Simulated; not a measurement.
# Ba2Mg8Si6, r2SCAN: a self-consistent calculation at fixed positions

Program: an electronic-structure code (development build), plane waves with its own PAW datasets. The cell is a slab in vacuum. It was generated, and needn't be a real material.

## Input

Lengths are in Å, energies in eV and positions fractional. Keys for the starting density, mixing and convergence are left out.

```yaml
crystal:
  lattice:
    - [4.59488, 0.0, 0.0]
    - [-0.005376, 4.568523, 0.0]
    - [0.0, 0.0, 32.31626404]
  atoms:
    - { symbol: Ba, position: [0.999763, 0.022612, 0.29998889] }
    - { symbol: Ba, position: [0.000948, 0.045958, 0.5584986] }
    - { symbol: Mg, position: [0.992214, 0.530407, 0.38381099] }
    - { symbol: Mg, position: [0.998285, 0.569977, 0.64305849] }
    - { symbol: Mg, position: [0.507222, 0.035293, 0.38317339] }
    - { symbol: Mg, position: [0.501476, 0.060717, 0.64416146] }
    - { symbol: Mg, position: [0.003061, 0.538649, 0.47774692] }
    - { symbol: Mg, position: [0.007161, 0.58217, 0.73697455] }
    - { symbol: Mg, position: [0.502871, 0.03796, 0.47790342] }
    - { symbol: Mg, position: [0.507319, 0.077611, 0.73681473] }
    - { symbol: Si, position: [0.002776, 0.029606, 0.42996663] }
    - { symbol: Si, position: [0.991254, 0.065445, 0.68943109] }
    - { symbol: Si, position: [0.50033, 0.521083, 0.3400509] }
    - { symbol: Si, position: [0.49793, 0.548925, 0.59839748] }
    - { symbol: Si, position: [0.487376, 0.509647, 0.26302545] }
    - { symbol: Si, position: [0.500634, 0.543895, 0.52195416] }
kpoints:
  mp_grid: { grid: [4, 4, 1], shift: [0.0, 0.5, 0.0] }
magnetization:
  spin_polarized: false
scf:
  occupations: { method: fermi_dirac, width: 0.0103 }
  lower_state_search: "off"
hamiltonian:
  pseudopotentials: { kind: paw }
  xc: r2scan
efield:
  axis: 3
  dipole_correction: true
basis:
  ecutwfc: 500
```

## Result

- Free energy: -31176.1503 eV per cell, -1948.5094 eV per atom (its zero depends on the PAW datasets)
- Energy extrapolated to zero smearing: -31176.1499 eV per cell
- Valence electrons: 124
- k-points at the start of the run: 8
- Spin: not polarised

Electrons near each atom are the smooth valence density's integral over a sphere (radii in Å: Ba 1.40, Mg 1.40, Si 1.40). The spheres may overlap, only waves up to 11 Å⁻¹ are summed, and the values aren't ionic charges.

| Atom | Electrons |
|---|---|
| Ba 1 | 7.37 |
| Ba 2 | 7.41 |
| Mg 3 | 9.01 |
| Mg 4 | 9.00 |
| Mg 5 | 9.02 |
| Mg 6 | 9.00 |
| Mg 7 | 9.01 |
| Mg 8 | 8.79 |
| Mg 9 | 9.01 |
| Mg 10 | 8.79 |
| Si 11 | 3.37 |
| Si 12 | 3.36 |
| Si 13 | 3.37 |
| Si 14 | 3.34 |
| Si 15 | 2.91 |
| Si 16 | 3.37 |

Long-wave Fourier components of the smooth valence density, as the integral over the cell of the density times exp(-iG·r), in electrons:

| h k l | d, Å | Re | Im |
|---|---|---|---|
| 0 0 1 | 32.316 | -75.4 | 11.1 |
| 0 0 2 | 16.158 | -4.36 | 1.52 |
| 0 0 3 | 10.772 | 23.6 | -17.5 |
| 0 0 4 | 8.079 | 2.71 | 11.1 |
| 0 0 5 | 6.463 | -9.96 | 2.29 |
| 0 0 6 | 5.386 | -0.46 | 1.64 |
| 0 0 7 | 4.617 | -11.1 | -10.2 |
| 1 0 0 | 4.595 | 7.07 | 0.82 |
| 0 1 0 | 4.569 | 6.97 | -1.63 |
| 1 0 1 | 4.549 | -4.61 | -0.34 |
| 1 0 -1 | 4.549 | -4.80 | -0.93 |
| 0 1 1 | 4.524 | -4.82 | 1.51 |
| 0 1 -1 | 4.524 | -4.18 | 0.52 |
| 1 0 2 | 4.420 | -0.58 | 0.07 |

This state isn't known to be the ground state.
